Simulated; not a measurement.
# Ni8Si2Nd2, r2SCAN: a self-consistent calculation at fixed positions

Program: an electronic-structure code (development build), plane waves with its own PAW datasets. The cell is a known structure type with other elements put in, then strained and with its atoms displaced. It was generated, and needn't be a real material.

## Input

Lengths are in Å, energies in eV and positions fractional. Keys for the starting density, mixing and convergence are left out.

```yaml
crystal:
  lattice:
    - [5.435753, 0.058885, 0.03211]
    - [-2.666881, 4.542065, 0.09192]
    - [0.044195, 0.171603, 7.283186]
  atoms:
    - { symbol: Ni, position: [0.359273, 0.687498, 0.993895] }
    - { symbol: Ni, position: [0.663423, 0.344121, 0.998736] }
    - { symbol: Si, position: [0.338129, 0.669112, 0.518994] }
    - { symbol: Si, position: [0.660643, 0.321932, 0.514798] }
    - { symbol: Nd, position: [0.004109, 0.992373, 0.499908] }
    - { symbol: Nd, position: [0.018924, 0.012283, 0.990517] }
    - { symbol: Ni, position: [0.486077, 0.98781, 0.275493] }
    - { symbol: Ni, position: [0.489101, 0.511155, 0.281044] }
    - { symbol: Ni, position: [0.992063, 0.499541, 0.273671] }
    - { symbol: Ni, position: [0.989492, 0.493914, 0.725454] }
    - { symbol: Ni, position: [0.505047, 0.503172, 0.699205] }
    - { symbol: Ni, position: [0.503291, 0.99411, 0.720536] }
kpoints:
  mp_grid: { grid: [4, 4, 3], shift: [0.5, 0.0, 0.5] }
magnetization:
  spin_polarized: false
scf:
  occupations: { method: fermi_dirac, width: 0.0952 }
  lower_state_search: standard
hamiltonian:
  pseudopotentials: { kind: paw }
  xc: r2scan
basis:
  ecutwfc: 500
```

## Result

- Free energy: -62728.9104 eV per cell, -5227.4092 eV per atom (its zero depends on the PAW datasets)
- Energy extrapolated to zero smearing: -62728.4888 eV per cell
- Valence electrons: 180
- k-points at the start of the run: 24
- Spin: not polarised

Electrons near each atom are the smooth valence density's integral over a sphere (radii in Å: Ni 1.38, Si 1.40, Nd 1.40). The spheres may overlap, only waves up to 11 Å⁻¹ are summed, and the values aren't ionic charges.

| Atom | Electrons |
|---|---|
| Ni 1 | 17.56 |
| Ni 2 | 17.54 |
| Si 3 | 4.47 |
| Si 4 | 4.36 |
| Nd 5 | 11.61 |
| Nd 6 | 11.42 |
| Ni 7 | 17.84 |
| Ni 8 | 17.83 |
| Ni 9 | 17.70 |
| Ni 10 | 17.95 |
| Ni 11 | 18.23 |
| Ni 12 | 18.15 |

Long-wave Fourier components of the smooth valence density, as its integral over the cell times exp(-iG·r), in electrons:

| h k l | d, Å | Re | Im |
|---|---|---|---|
| 0 0 1 | 7.277 | 7.97 | 1.57 |
| 1 0 0 | 4.715 | -33.1 | 0.07 |
| 1 -1 0 | 4.627 | -29.0 | 0.09 |
| 0 1 0 | 4.567 | -29.5 | 3.73 |
| 1 0 1 | 4.020 | -10.1 | 0.68 |
| 0 1 1 | 3.953 | -4.03 | 0.35 |
| 1 -1 -1 | 3.930 | -10.0 | -0.20 |
| 1 0 -1 | 3.897 | -4.30 | 0.12 |
| 1 -1 1 | 3.879 | -9.04 | -0.74 |
| 0 1 -1 | 3.789 | -6.91 | -0.55 |
| 0 0 2 | 3.638 | -32.6 | -2.51 |
| 1 0 2 | 2.929 | 20.7 | 3.81 |
| 0 1 2 | 2.913 | 21.4 | 1.90 |
| 1 -1 -2 | 2.880 | 28.1 | -0.51 |

This state isn't known to be the ground state.
